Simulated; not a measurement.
# Rh4Ho4, PBE +U: a self-consistent calculation at fixed positions

Program: an electronic-structure code (development build), plane waves with its own PAW datasets. The cell is strained, with displaced atoms. It was generated, and needn't be a real material.

## Input

Lengths are in Å, energies in eV and positions fractional. Keys for the starting density, mixing and convergence are left out.

```yaml
crystal:
  lattice:
    - [6.697357, 3.483953, -0.020198]
    - [-0.014546, 6.997, -0.000495]
    - [-0.009975, -0.000247, 3.467894]
  atoms:
    - { symbol: Rh, position: [0.255532, 0.135429, 0.458267], spin: 1.0 }
    - { symbol: Rh, position: [0.243488, 0.654437, 0.493384], spin: 1.0 }
    - { symbol: Rh, position: [0.716003, 0.397801, 0.406994], spin: 1.0 }
    - { symbol: Rh, position: [0.774144, 0.857042, 0.428008], spin: 1.0 }
    - { symbol: Ho, position: [0.041062, 0.994406, 0.102949], spin: 4.0 }
    - { symbol: Ho, position: [0.971461, 0.469904, 0.958904], spin: 4.0 }
    - { symbol: Ho, position: [0.460718, 0.245046, 0.935747], spin: 4.0 }
    - { symbol: Ho, position: [0.468195, 0.779098, 0.010945], spin: 4.0 }
kpoints:
  mp_grid: { grid: [3, 3, 5], shift: [0.5, 0.0, 0.5] }
magnetization:
  spin_polarized: true
scf:
  occupations: { method: fermi_dirac }
hamiltonian:
  pseudopotentials: { kind: paw }
  xc: pbe
  hubbard:
    projectors: all-electron-ortho-atomic
    sites:
      - { species: Ho, l: f, u_eff: 3.22 }
      - { species: Rh, l: d, u_eff: 0.95 }
basis:
  ecutwfc: 420
```

## Result

- Free energy: -70888.3092 eV per cell, -8861.0387 eV per atom (its zero depends on the PAW datasets)
- Energy extrapolated to zero smearing: -70888.2088 eV per cell
- Valence electrons: 152
- k-points at the start of the run: 23
- Spin: collinear
- Total spin moment of the cell: about 16.1 μB

Electrons near each atom are the smooth valence density's integral over a sphere (radii in Å: Rh 1.40, Ho 1.40). The spheres may overlap, only waves up to 11 Å⁻¹ are summed, and the values aren't ionic charges. The spin moments are the program's own, from other spheres that don't overlap.

| Atom | Electrons | Spin moment, μB |
|---|---|---|
| Rh 1 | 16.58 | 0.00 |
| Rh 2 | 16.31 | 0.00 |
| Rh 3 | 16.22 | -0.01 |
| Rh 4 | 16.12 | -0.02 |
| Ho 5 | 19.11 | 3.93 |
| Ho 6 | 18.92 | 3.94 |
| Ho 7 | 18.93 | 3.93 |
| Ho 8 | 19.01 | 3.96 |

Long-wave Fourier components of the smooth valence density, as its integral over the cell times exp(-iG·r), in electrons:

| h k l | d, Å | Re | Im |
|---|---|---|---|
| 1 0 0 | 6.705 | -0.82 | -10.3 |
| 0 1 0 | 6.214 | 3.00 | 0.82 |
| 1 1 0 | 6.192 | -2.39 | -10.8 |
| 1 -1 0 | 3.774 | 1.08 | -12.3 |
| 2 1 0 | 3.760 | 0.83 | -9.17 |
| 1 2 0 | 3.498 | 8.26 | 13.1 |
| 0 0 1 | 3.468 | 9.74 | -16.0 |
| 2 0 0 | 3.352 | 6.68 | 8.93 |
| 0 2 0 | 3.107 | -4.93 | 10.2 |
| 2 2 0 | 3.096 | 3.26 | -4.94 |
| 1 0 -1 | 3.088 | -7.43 | 4.87 |
| 1 0 1 | 3.073 | 4.13 | -11.5 |
| 0 1 1 | 3.031 | 6.70 | -15.8 |
| 1 1 -1 | 3.029 | 2.98 | 2.42 |

This state isn't known to be the ground state. An open f shell has many self-consistent states, and a run often ends in a higher one.
